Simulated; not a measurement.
# Te2Tm2, PBE +U: a self-consistent calculation at fixed positions

Program: an electronic-structure code (development build), plane waves with its own PAW datasets. The cell is strained, with displaced atoms. It was generated, and needn't be a real material.

## Input

Lengths are in Å, energies in eV and positions fractional. Keys for the starting density, mixing and convergence are left out.

```yaml
crystal:
  lattice:
    - [-3.098, 6.089093, 3.094761]
    - [3.03454, 0.006937, 3.017428]
    - [3.05982, 3.034627, -0.018343]
  atoms:
    - { symbol: Te, position: [0.03513, 0.044159, 0.969384] }
    - { symbol: Te, position: [0.508217, 0.546458, 0.984593] }
    - { symbol: Tm, position: [0.246909, 0.787585, 0.441405] }
    - { symbol: Tm, position: [0.760084, 0.240152, 0.48112] }
kpoints:
  mp_grid: { grid: [3, 5, 5], shift: [0.0, 0.5, 0.5] }
magnetization:
  spin_polarized: false
scf:
  occupations: { method: fermi_dirac }
hamiltonian:
  pseudopotentials: { kind: paw }
  xc: pbe
  hubbard:
    projectors: all-electron-ortho-atomic
    sites: [{ species: Tm, l: f, u_eff: 2.34 }]
basis:
  ecutwfc: 420
```

## Result

- Free energy: -39786.1593 eV per cell, -9946.5398 eV per atom (its zero depends on the PAW datasets)
- Energy extrapolated to zero smearing: -39786.0090 eV per cell
- Valence electrons: 78
- k-points at the start of the run: 38
- Spin: not polarised

Electrons near each atom are the smooth valence density's integral over a sphere (radii in Å: Te 1.40, Tm 1.40). The spheres may overlap, only waves up to 11 Å⁻¹ are summed, and the values aren't ionic charges.

| Atom | Electrons |
|---|---|
| Te 1 | 14.38 |
| Te 2 | 14.32 |
| Tm 3 | 21.04 |
| Tm 4 | 20.93 |

Eigenvalues of the Hubbard occupation matrices (for one spin):

- Tm 3 4f: 0.50 0.98 0.99 0.99 0.99 0.99 0.99
- Tm 4 4f: 0.50 0.99 0.99 0.99 0.99 0.99 1.00

Long-wave Fourier components of the smooth valence density, as the integral over the cell of the density times exp(-iG·r), in electrons:

| h k l | d, Å | Re | Im |
|---|---|---|---|
| 1 0 0 | 7.105 | 1.40 | -2.46 |
| 0 1 1 | 3.671 | -0.67 | 1.06 |
| 1 0 1 | 3.665 | -5.67 | -2.09 |
| 0 1 0 | 3.650 | 5.23 | -0.28 |
| 2 0 0 | 3.553 | -13.9 | -4.25 |
| 0 0 1 | 3.532 | -11.9 | -5.15 |
| 1 1 1 | 3.504 | -13.5 | -10.5 |
| 1 -1 0 | 3.493 | -12.6 | 0.96 |
| 1 -1 -1 | 3.063 | 50.5 | -5.60 |
| 1 1 0 | 3.046 | 49.0 | -11.3 |
| 2 0 1 | 3.038 | 49.3 | 3.76 |
| 1 0 -1 | 2.823 | 1.83 | -2.92 |
| 2 1 1 | 2.792 | -2.58 | -2.05 |
| 2 -1 0 | 2.790 | -6.97 | -3.40 |

This state isn't known to be the ground state. Spin polarisation was switched off, and a magnetic state may lie much lower.
